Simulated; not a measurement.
# SnNiCu2, r2SCAN: a self-consistent calculation at fixed positions

Program: an electronic-structure code (development build), plane waves with its own PAW datasets. The cell is strained, with displaced atoms. It was generated, and needn't be a real material.

## Input

Lengths are in Å, energies in eV and positions fractional. Keys for the starting density, mixing and convergence are left out.

```yaml
crystal:
  lattice:
    - [-0.089398, 2.91781, 2.972743]
    - [2.773891, -0.030853, 2.914198]
    - [2.817419, 2.902794, -0.074381]
  atoms:
    - { symbol: Sn, position: [0.05997, 0.029287, 0.950632] }
    - { symbol: Ni, position: [0.547429, 0.570845, 0.488307] }
    - { symbol: Cu, position: [0.28113, 0.312711, 0.187973] }
    - { symbol: Cu, position: [0.812938, 0.665614, 0.850638] }
kpoints:
  mp_grid: { grid: [5, 5, 5], shift: [0.0, 0.0, 0.0] }
magnetization:
  spin_polarized: false
scf:
  occupations: { method: tetrahedron }
  lower_state_search: "off"
hamiltonian:
  pseudopotentials: { kind: paw }
  xc: r2scan
basis:
  ecutwfc: 500
```

## Result

- Free energy: -25144.4437 eV per cell, -6286.1109 eV per atom (its zero depends on the PAW datasets)
- Valence electrons: 70
- k-points at the start of the run: 63
- Spin: not polarised

Electrons near each atom are the smooth valence density's integral over a sphere (radii in Å: Sn 1.40, Ni 1.38, Cu 1.40). The spheres may overlap, only waves up to 11 Å⁻¹ are summed, and the values aren't ionic charges.

| Atom | Electrons |
|---|---|
| Sn 1 | 12.91 |
| Ni 2 | 18.00 |
| Cu 3 | 19.15 |
| Cu 4 | 19.43 |

Long-wave Fourier components of the smooth valence density, as the integral over the cell of the density times exp(-iG·r), in electrons:

| h k l | d, Å | Re | Im |
|---|---|---|---|
| 1 0 0 | 3.428 | -2.47 | 0.01 |
| 0 0 1 | 3.403 | 9.12 | -0.14 |
| 0 1 0 | 3.336 | -17.8 | 3.63 |
| 1 1 1 | 3.289 | -6.90 | 8.24 |
| 1 1 0 | 2.978 | -9.62 | -7.47 |
| 1 0 1 | 2.925 | -0.42 | 6.04 |
| 0 1 1 | 2.838 | -8.28 | -2.39 |
| 1 0 -1 | 2.103 | 35.8 | -11.3 |
| 0 1 -1 | 2.093 | 27.3 | -5.53 |
| 2 1 1 | 2.081 | 28.7 | -25.8 |
| 1 -1 0 | 2.054 | 34.2 | -6.42 |
| 1 1 2 | 2.021 | 30.2 | -13.8 |
| 1 2 1 | 2.009 | 30.2 | -17.7 |
| 1 1 -1 | 1.808 | -19.6 | 5.22 |

This state isn't known to be the ground state. Spin polarisation was switched off, and a magnetic state may lie much lower.
